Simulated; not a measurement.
# Ti2ErB2, PBE: a self-consistent calculation at fixed positions

Program: an electronic-structure code (development build), plane waves with its own PAW datasets. The cell is a known structure type with other elements put in, at an estimated volume. It was generated, and needn't be a real material.

## Input

Lengths are in Å, energies in eV and positions fractional. Keys for the starting density, mixing and convergence are left out.

```yaml
crystal:
  lattice:
    - [0.0, 3.69470582, 0.0]
    - [3.69470582, 0.0, 0.0]
    - [1.84735241, 1.84735241, -4.89182341]
  atoms:
    - { symbol: Ti, position: [0.75, 0.25, 0.5] }
    - { symbol: Ti, position: [0.25, 0.75, 0.5] }
    - { symbol: Er, position: [0.0, 0.0, 0.0] }
    - { symbol: B, position: [0.375, 0.375, 0.25] }
    - { symbol: B, position: [0.625, 0.625, 0.75] }
kpoints:
  mp_grid: { grid: [5, 5, 4], shift: [0.5, 0.5, 0.5] }
magnetization:
  spin_polarized: true
scf:
  occupations: { method: gaussian, width: 0.0473 }
hamiltonian:
  pseudopotentials: { kind: paw }
  xc: pbe
basis:
  ecutwfc: 420
```

## Result

- Free energy: -17398.5841 eV per cell, -3479.7168 eV per atom (its zero depends on the PAW datasets)
- Energy extrapolated to zero smearing: -17398.5824 eV per cell
- Valence electrons: 52
- k-points at the start of the run: 30
- Spin: collinear
- Total spin moment of the cell: about 2.8 μB

Electrons near each atom are the smooth valence density's integral over a sphere (radii in Å: Ti 1.40, Er 1.40, B 1.15). The spheres may overlap, only waves up to 11 Å⁻¹ are summed, and the values aren't ionic charges. The spin moments are the program's own, from other spheres that don't overlap.

| Atom | Electrons | Spin moment, μB |
|---|---|---|
| Ti 1 | 11.56 | 0.03 |
| Ti 2 | 11.56 | 0.03 |
| Er 3 | 20.02 | 2.73 |
| B 4 | 2.91 | -0.01 |
| B 5 | 2.91 | -0.01 |

Long-wave Fourier components of the smooth valence density, as its integral over the cell times exp(-iG·r), in electrons:

| h k l | d, Å | Re | Im |
|---|---|---|---|
| 0 0 1 | 4.892 | -1.24 | 0.00 |
| 0 1 0 | 3.457 | 13.3 | 0.00 |
| 0 1 1 | 3.457 | 13.3 | 0.00 |
| 1 0 0 | 3.457 | 13.3 | 0.00 |
| 1 0 1 | 3.457 | 13.3 | 0.00 |
| 1 1 1 | 2.613 | 2.33 | 0.00 |
| 1 -1 0 | 2.613 | 2.32 | 0.00 |
| 0 0 2 | 2.446 | 22.5 | 0.00 |
| 0 1 2 | 2.445 | 13.9 | 0.00 |
| 0 1 -1 | 2.445 | 13.9 | 0.00 |
| 1 0 2 | 2.445 | 13.9 | 0.00 |
| 1 0 -1 | 2.445 | 13.9 | 0.00 |
| 1 1 0 | 2.304 | 23.1 | 0.00 |
| 1 1 2 | 2.304 | 23.1 | 0.00 |

This state isn't known to be the ground state. An open f shell has many self-consistent states, and a run often ends in a higher one.
